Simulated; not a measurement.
# NH3, a composed functional: a self-consistent calculation at fixed positions

Program: an electronic-structure code (development build), plane waves with its own PAW datasets. The system is an isolated atom, molecule or cluster in a periodic box.

## Input

Lengths are in Å, energies in eV and positions fractional. Keys for the starting density, mixing and convergence are left out.

```yaml
crystal:
  lattice:
    - [9.003376, 0.0, 0.0]
    - [0.0, 9.42861, 0.0]
    - [0.0, 0.0, 9.584654]
  atoms:
    - { symbol: "N", position: [0.53309941, 0.536513274, 0.489487237] }
    - { symbol: H, position: [0.446354401, 0.540248909, 0.419284457] }
    - { symbol: H, position: [0.491586614, 0.573776334, 0.580715543] }
    - { symbol: H, position: [0.553645599, 0.426223666, 0.502234482] }
kpoints:
  mp_grid: { grid: [1, 1, 1], shift: [0.0, 0.0, 0.0] }
magnetization:
  spin_polarized: false
scf:
  occupations: { method: fermi_dirac }
  lower_state_search: "off"
hamiltonian:
  pseudopotentials: { kind: paw }
  xc: { exchange: r2scan, correlation: pbesol }
basis:
  ecutwfc: 500
```

## Result

- Free energy: -435.3062 eV per cell, -108.8266 eV per atom (its zero depends on the PAW datasets)
- Energy extrapolated to zero smearing: -435.3062 eV per cell
- Valence electrons: 8
- k-points at the start of the run: 1
- Spin: not polarised

Electrons near each atom are the smooth valence density's integral over a sphere (radii in Å: N 1.02, H 0.66). The spheres may overlap, only waves up to 11 Å⁻¹ are summed, and the values aren't ionic charges.

| Atom | Electrons |
|---|---|
| N 1 | 5.41 |
| H 2 | 0.95 |
| H 3 | 0.98 |
| H 4 | 0.89 |

Long-wave Fourier components of the smooth valence density, as its integral over the cell times exp(-iG·r), in electrons:

| h k l | d, Å | Re | Im |
|---|---|---|---|
| 0 0 1 | 9.585 | -7.46 | -0.36 |
| 0 1 0 | 9.429 | -7.31 | 1.42 |
| 1 0 0 | 9.003 | -7.37 | 1.09 |
| 0 1 1 | 6.721 | 6.87 | -0.95 |
| 0 1 -1 | 6.721 | 6.79 | -1.65 |
| 1 0 1 | 6.562 | 6.88 | -0.76 |
| 1 0 -1 | 6.562 | 6.87 | -1.38 |
| 1 1 0 | 6.511 | 6.63 | -2.31 |
| 1 -1 0 | 6.511 | 6.87 | 0.33 |
| 1 1 1 | 5.386 | -6.22 | 1.88 |
| 1 1 -1 | 5.386 | -6.16 | 2.47 |
| 1 -1 1 | 5.386 | -6.39 | -0.55 |
| 1 -1 -1 | 5.386 | -6.44 | 0.08 |
| 0 0 2 | 4.792 | 6.07 | 0.62 |

This state isn't known to be the ground state.
